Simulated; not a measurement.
# O6WEu2Ru, PBE: a self-consistent calculation at fixed positions

Program: an electronic-structure code (development build), plane waves with its own PAW datasets. The cell is a known structure type with other elements put in, then strained and with its atoms displaced. It was generated, and needn't be a real material.

## Input

Lengths are in Å, energies in eV and positions fractional. Keys for the starting density, mixing and convergence are left out.

```yaml
crystal:
  lattice:
    - [-0.016586, 4.059606, 4.048904]
    - [4.067218, -0.015078, 4.047395]
    - [4.051634, 4.042514, 0.000507]
  atoms:
    - { symbol: O, position: [0.742416, 0.250057, 0.253174] }
    - { symbol: O, position: [0.253346, 0.745028, 0.25411] }
    - { symbol: O, position: [0.249257, 0.749968, 0.751745] }
    - { symbol: O, position: [0.743826, 0.246967, 0.756477] }
    - { symbol: O, position: [0.244606, 0.251992, 0.747185] }
    - { symbol: O, position: [0.757411, 0.742474, 0.255197] }
    - { symbol: W, position: [0.00257, 0.000331, 0.995347] }
    - { symbol: Eu, position: [0.245732, 0.253963, 0.252616] }
    - { symbol: Eu, position: [0.751721, 0.748101, 0.74585] }
    - { symbol: Ru, position: [0.500585, 0.508318, 0.495325] }
kpoints:
  mp_grid: { grid: [4, 4, 4], shift: [0.0, 0.0, 0.0] }
magnetization:
  spin_polarized: false
scf:
  occupations: { method: fermi_dirac }
  lower_state_search: "off"
hamiltonian:
  pseudopotentials: { kind: paw }
  xc: pbe
basis:
  ecutwfc: 420
```

## Result

- Free energy: -37193.6264 eV per cell, -3719.3626 eV per atom (its zero depends on the PAW datasets)
- Energy extrapolated to zero smearing: -37192.7944 eV per cell
- Valence electrons: 100
- k-points at the start of the run: 36
- Spin: not polarised

Electrons near each atom are the smooth valence density's integral over a sphere (radii in Å: O 0.95, W 1.40, Eu 1.40, Ru 1.40). The spheres may overlap, only waves up to 11 Å⁻¹ are summed, and the values aren't ionic charges.

| Atom | Electrons |
|---|---|
| O 1 | 5.68 |
| O 2 | 5.69 |
| O 3 | 5.70 |
| O 4 | 5.69 |
| O 5 | 5.69 |
| O 6 | 5.70 |
| W 7 | 12.80 |
| Eu 8 | 14.64 |
| Eu 9 | 14.64 |
| Ru 10 | 15.64 |

Long-wave Fourier components of the smooth valence density, as its integral over the cell times exp(-iG·r), in electrons:

| h k l | d, Å | Re | Im |
|---|---|---|---|
| 1 0 0 | 4.699 | -2.05 | -0.12 |
| 0 1 0 | 4.697 | -3.27 | 0.63 |
| 1 1 1 | 4.674 | -1.48 | 0.45 |
| 0 0 1 | 4.673 | -3.21 | -0.09 |
| 0 1 1 | 4.068 | 7.59 | 0.20 |
| 1 0 1 | 4.059 | 7.54 | 0.34 |
| 1 1 0 | 4.048 | 7.54 | -0.36 |
| 1 -1 0 | 2.885 | 26.0 | 0.33 |
| 1 0 -1 | 2.870 | 25.9 | -0.57 |
| 1 2 1 | 2.869 | 25.9 | -0.72 |
| 2 1 1 | 2.867 | 25.9 | 0.21 |
| 0 1 -1 | 2.865 | 25.9 | -1.78 |
| 1 1 2 | 2.862 | 25.8 | 0.80 |
| 1 -1 -1 | 2.457 | -2.95 | -0.42 |

This state isn't known to be the ground state.
